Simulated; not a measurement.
# Se8Pr6, PBE: a self-consistent calculation at fixed positions

Program: an electronic-structure code (development build), plane waves with its own PAW datasets. The cell is strained, with displaced atoms. It was generated, and needn't be a real material.

## Input

Lengths are in Å, energies in eV and positions fractional. Keys for the starting density, mixing and convergence are left out.

```yaml
crystal:
  lattice:
    - [-4.610765, 4.590045, 4.450431]
    - [4.619249, -4.630546, 4.499416]
    - [4.399304, 4.419085, -4.490932]
  atoms:
    - { symbol: Se, position: [0.170997, 0.116216, 0.184008] }
    - { symbol: Se, position: [0.868529, 0.514547, 0.981668] }
    - { symbol: Se, position: [0.49669, 0.992072, 0.306577] }
    - { symbol: Se, position: [0.001029, 0.827438, 0.500659] }
    - { symbol: Se, position: [0.33727, 0.504996, 0.011447] }
    - { symbol: Se, position: [0.701883, 0.640133, 0.663652] }
    - { symbol: Se, position: [0.004596, 0.324839, 0.550673] }
    - { symbol: Se, position: [0.504239, 0.012252, 0.89105] }
    - { symbol: Pr, position: [0.26999, 0.620373, 0.398408] }
    - { symbol: Pr, position: [0.377862, 0.287885, 0.654136] }
    - { symbol: Pr, position: [0.725723, 0.856988, 0.10705] }
    - { symbol: Pr, position: [0.183886, 0.807438, 0.919388] }
    - { symbol: Pr, position: [0.630107, 0.386409, 0.260038] }
    - { symbol: Pr, position: [0.833102, 0.104357, 0.727565] }
kpoints:
  mp_grid: { grid: [3, 3, 3], shift: [0.0, 0.0, 0.0] }
magnetization:
  spin_polarized: false
scf:
  occupations: { method: fermi_dirac }
  lower_state_search: "off"
hamiltonian:
  pseudopotentials: { kind: paw }
  xc: pbe
basis:
  ecutwfc: 420
```

## Result

- Free energy: -85379.8266 eV per cell, -6098.5590 eV per atom (its zero depends on the PAW datasets)
- Energy extrapolated to zero smearing: -85378.3817 eV per cell
- Valence electrons: 206
- k-points at the start of the run: 14
- Spin: not polarised

Electrons near each atom are the smooth valence density's integral over a sphere (radii in Å: Se 1.40, Pr 1.40). The spheres may overlap, only waves up to 11 Å⁻¹ are summed, and the values aren't ionic charges.

| Atom | Electrons |
|---|---|
| Se 1 | 15.15 |
| Se 2 | 15.04 |
| Se 3 | 15.22 |
| Se 4 | 15.04 |
| Se 5 | 15.13 |
| Se 6 | 15.13 |
| Se 7 | 15.10 |
| Se 8 | 15.24 |
| Pr 9 | 10.34 |
| Pr 10 | 10.41 |
| Pr 11 | 10.41 |
| Pr 12 | 10.67 |
| Pr 13 | 10.42 |
| Pr 14 | 10.39 |

Long-wave Fourier components of the smooth valence density, as the integral over the cell of the density times exp(-iG·r), in electrons:

| h k l | d, Å | Re | Im |
|---|---|---|---|
| 1 -1 0 | 6.523 | -1.74 | -6.36 |
| 0 1 -1 | 6.375 | 1.79 | 15.4 |
| 0 1 0 | 6.355 | 2.32 | 4.60 |
| 1 0 -1 | 6.345 | -3.26 | -13.5 |
| 1 0 0 | 6.318 | -3.21 | -1.23 |
| 0 0 1 | 6.224 | 6.06 | 0.77 |
| 1 -1 -1 | 4.505 | -7.11 | -3.31 |
| 1 -1 1 | 4.501 | -13.0 | -1.55 |
| 1 1 -1 | 4.475 | -5.58 | 0.61 |
| 1 -2 1 | 3.743 | 18.0 | -16.4 |
| 1 -2 0 | 3.740 | -28.5 | -3.29 |
| 2 -1 -1 | 3.725 | 19.4 | -3.62 |
| 2 -1 0 | 3.718 | 21.1 | -5.79 |
| 0 2 -1 | 3.703 | 34.5 | 6.08 |

This state isn't known to be the ground state. Spin polarisation was switched off, and a magnetic state may lie much lower.
